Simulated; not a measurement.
# AuSb2Te4, PBE: a self-consistent calculation at fixed positions

Program: an electronic-structure code (development build), plane waves with its own PAW datasets. The cell is a known structure type with other elements put in, at an estimated volume. It was generated, and needn't be a real material.

## Input

Lengths are in Å, energies in eV and positions fractional. Keys for the starting density, mixing and convergence are left out.

```yaml
crystal:
  lattice:
    - [0.0, 6.340992, 0.0]
    - [6.340992, 0.0, 0.0]
    - [3.170496, 3.170496, -6.14534]
  atoms:
    - { symbol: Au, position: [0.0, 0.0, 0.0] }
    - { symbol: Sb, position: [0.75, 0.25, 0.5] }
    - { symbol: Sb, position: [0.5, 0.5, 0.0] }
    - { symbol: Te, position: [0.395, 0.405, 0.73] }
    - { symbol: Te, position: [0.595, 0.125, 0.27] }
    - { symbol: Te, position: [0.875, 0.865, 0.73] }
    - { symbol: Te, position: [0.135, 0.605, 0.27] }
kpoints:
  mp_grid: { grid: [3, 3, 3], shift: [0.0, 0.0, 0.0] }
magnetization:
  spin_polarized: false
scf:
  occupations: { method: fermi_dirac }
  lower_state_search: "off"
hamiltonian:
  pseudopotentials: { kind: paw }
  xc: pbe
basis:
  ecutwfc: 420
```

## Result

- Free energy: -54035.4047 eV per cell, -7719.3435 eV per atom (its zero depends on the PAW datasets)
- Energy extrapolated to zero smearing: -54035.3316 eV per cell
- Valence electrons: 113
- k-points at the start of the run: 6
- Spin: not polarised

Electrons near each atom are the smooth valence density's integral over a sphere (radii in Å: Au 1.40, Sb 1.40, Te 1.40). The spheres may overlap, only waves up to 11 Å⁻¹ are summed, and the values aren't ionic charges.

| Atom | Electrons |
|---|---|
| Au 1 | 17.71 |
| Sb 2 | 13.23 |
| Sb 3 | 13.25 |
| Te 4 | 14.17 |
| Te 5 | 14.17 |
| Te 6 | 14.17 |
| Te 7 | 14.17 |

Long-wave Fourier components of the smooth valence density, as its integral over the cell times exp(-iG·r), in electrons:

| h k l | d, Å | Re | Im |
|---|---|---|---|
| 0 0 1 | 6.145 | 9.87 | 0.00 |
| 0 1 0 | 5.635 | 0.64 | -11.2 |
| 0 1 1 | 5.635 | 0.64 | 11.2 |
| 1 0 0 | 5.635 | 0.64 | 11.2 |
| 1 0 1 | 5.635 | 0.64 | -11.2 |
| 1 1 1 | 4.484 | 15.5 | 0.00 |
| 1 -1 0 | 4.484 | 15.5 | 0.00 |
| 1 1 0 | 3.622 | 33.7 | 42.6 |
| 1 1 2 | 3.622 | 33.7 | -42.6 |
| 1 -1 1 | 3.622 | 33.7 | 42.6 |
| 1 -1 -1 | 3.622 | 33.7 | -42.6 |
| 0 1 2 | 3.441 | 6.59 | -10.4 |
| 0 1 -1 | 3.441 | 6.59 | 10.4 |
| 1 0 2 | 3.441 | 6.59 | 10.4 |

This state isn't known to be the ground state.
